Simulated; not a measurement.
# Ni2Y2Ge4, PBE: a self-consistent calculation at fixed positions

Program: an electronic-structure code (development build), plane waves with its own PAW datasets. The cell is a known structure type with other elements put in, then strained and with its atoms displaced. It was generated, and needn't be a real material.

## Input

Lengths are in Å, energies in eV and positions fractional. Keys for the starting density, mixing and convergence are left out.

```yaml
crystal:
  lattice:
    - [4.051299, 0.019306, 0.000503]
    - [2.00234, -4.817943, 0.024395]
    - [-0.00085, 0.033829, -6.659525]
  atoms:
    - { symbol: Ni, position: [0.800572, 0.412067, 0.748733] }
    - { symbol: Ni, position: [0.197185, 0.569523, 0.256735] }
    - { symbol: "Y", position: [0.063151, 0.876911, 0.749545] }
    - { symbol: "Y", position: [0.932448, 0.151825, 0.244788] }
    - { symbol: Ge, position: [0.365035, 0.305045, 0.957715] }
    - { symbol: Ge, position: [0.637897, 0.703557, 0.448324] }
    - { symbol: Ge, position: [0.650676, 0.709318, 0.046314] }
    - { symbol: Ge, position: [0.345116, 0.27898, 0.541043] }
kpoints:
  mp_grid: { grid: [5, 4, 3], shift: [0.0, 0.5, 0.0] }
magnetization:
  spin_polarized: false
scf:
  occupations: { method: fermi_dirac }
  lower_state_search: "off"
hamiltonian:
  pseudopotentials: { kind: paw }
  xc: pbe
basis:
  ecutwfc: 420
```

## Result

- Free energy: -36560.7671 eV per cell, -4570.0959 eV per atom (its zero depends on the PAW datasets)
- Energy extrapolated to zero smearing: -36560.7014 eV per cell
- Valence electrons: 114
- k-points at the start of the run: 30
- Spin: not polarised

Electrons near each atom are the smooth valence density's integral over a sphere (radii in Å: Ni 1.38, Y 1.40, Ge 1.40). The spheres may overlap, only waves up to 11 Å⁻¹ are summed, and the values aren't ionic charges.

| Atom | Electrons |
|---|---|
| Ni 1 | 18.01 |
| Ni 2 | 18.07 |
| Y 3 | 9.07 |
| Y 4 | 9.06 |
| Ge 5 | 13.16 |
| Ge 6 | 13.16 |
| Ge 7 | 13.15 |
| Ge 8 | 13.16 |

Long-wave Fourier components of the smooth valence density, as its integral over the cell times exp(-iG·r), in electrons:

| h k l | d, Å | Re | Im |
|---|---|---|---|
| 0 0 1 | 6.659 | -0.47 | -1.12 |
| 0 1 0 | 4.827 | -30.4 | -2.58 |
| 0 1 -1 | 3.927 | -16.4 | -1.82 |
| 0 1 1 | 3.890 | 15.3 | 2.36 |
| 1 0 0 | 3.748 | -4.93 | 0.21 |
| 1 1 0 | 3.723 | -8.84 | -0.93 |
| 0 0 2 | 3.330 | -5.87 | 1.27 |
| 1 0 1 | 3.272 | -13.9 | 2.34 |
| 1 0 -1 | 3.261 | 12.9 | 1.43 |
| 1 1 -1 | 3.255 | -12.5 | -1.02 |
| 1 1 1 | 3.244 | 15.2 | 4.38 |
| 0 1 -2 | 2.754 | 10.0 | 3.15 |
| 0 1 2 | 2.728 | 7.41 | -1.07 |
| 1 -1 0 | 2.532 | 16.5 | 1.11 |

This state isn't known to be the ground state.
